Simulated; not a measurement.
# In2V2O8Cl, PBE: a self-consistent calculation at fixed positions

Program: an electronic-structure code (development build), plane waves with its own PAW datasets. The cell is a crystal's, with a point defect. It was generated, and needn't be a real material.

## Input

Lengths are in Å, energies in eV and positions fractional. Keys for the starting density, mixing and convergence are left out.

```yaml
crystal:
  lattice:
    - [5.085466, 0.00531, 0.028426]
    - [0.00615, 5.887526, -0.039431]
    - [-0.321045, -0.035703, 5.34151]
  atoms:
    - { symbol: In, position: [0.502852, 0.704411, 0.268089] }
    - { symbol: In, position: [0.536199, 0.268508, 0.776665] }
    - { symbol: V, position: [0.026291, 0.133535, 0.253545] }
    - { symbol: V, position: [0.00228, 0.839281, 0.764934] }
    - { symbol: O, position: [0.187509, 0.875053, 0.476292] }
    - { symbol: O, position: [0.772572, 0.890286, 0.011449] }
    - { symbol: O, position: [0.791327, 0.130684, 0.496491] }
    - { symbol: O, position: [0.201695, 0.134753, 0.995647] }
    - { symbol: O, position: [0.266235, 0.421159, 0.402773] }
    - { symbol: O, position: [0.75418, 0.39856, 0.111356] }
    - { symbol: O, position: [0.742931, 0.586789, 0.570797] }
    - { symbol: O, position: [0.232399, 0.576835, 0.904154] }
    - { symbol: Cl, position: [0.000697, 0.676264, 0.279297] }
kpoints:
  mp_grid: { grid: [4, 3, 4], shift: [0.5, 0.0, 0.5] }
magnetization:
  spin_polarized: false
scf:
  occupations: { method: fermi_dirac }
  lower_state_search: "off"
hamiltonian:
  pseudopotentials: { kind: paw }
  xc: pbe
basis:
  ecutwfc: 420
```

## Result

- Free energy: -22630.0053 eV per cell, -1740.7696 eV per atom (its zero depends on the PAW datasets)
- Energy extrapolated to zero smearing: -22629.8626 eV per cell
- Valence electrons: 107
- k-points at the start of the run: 24
- Spin: not polarised

Electrons near each atom are the smooth valence density's integral over a sphere (radii in Å: In 1.40, V 1.40, O 0.95, Cl 1.28). The spheres may overlap, only waves up to 11 Å⁻¹ are summed, and the values aren't ionic charges.

| Atom | Electrons |
|---|---|
| In 1 | 11.51 |
| In 2 | 11.25 |
| V 3 | 13.29 |
| V 4 | 12.66 |
| O 5 | 5.77 |
| O 6 | 5.66 |
| O 7 | 5.64 |
| O 8 | 5.71 |
| O 9 | 5.51 |
| O 10 | 5.54 |
| O 11 | 5.56 |
| O 12 | 5.48 |
| Cl 13 | 6.55 |

Long-wave Fourier components of the smooth valence density, as its integral over the cell times exp(-iG·r), in electrons:

| h k l | d, Å | Re | Im |
|---|---|---|---|
| 0 1 0 | 5.887 | 2.88 | 4.53 |
| 0 0 1 | 5.343 | -0.30 | -7.87 |
| 1 0 0 | 5.078 | 12.1 | 1.18 |
| 0 1 -1 | 3.983 | 0.73 | -5.46 |
| 0 1 1 | 3.930 | 2.93 | -1.33 |
| 1 1 0 | 3.848 | 17.9 | 4.99 |
| 1 -1 0 | 3.843 | 15.5 | -5.17 |
| 1 0 -1 | 3.785 | 1.99 | 3.13 |
| 1 0 1 | 3.585 | -2.47 | -4.16 |
| 1 1 -1 | 3.199 | 21.1 | 1.92 |
| 1 -1 -1 | 3.169 | -20.3 | 3.50 |
| 1 -1 1 | 3.073 | 26.0 | -3.90 |
| 1 1 1 | 3.051 | -30.8 | 3.35 |
| 0 2 0 | 2.944 | -11.6 | -5.31 |

This state isn't known to be the ground state.
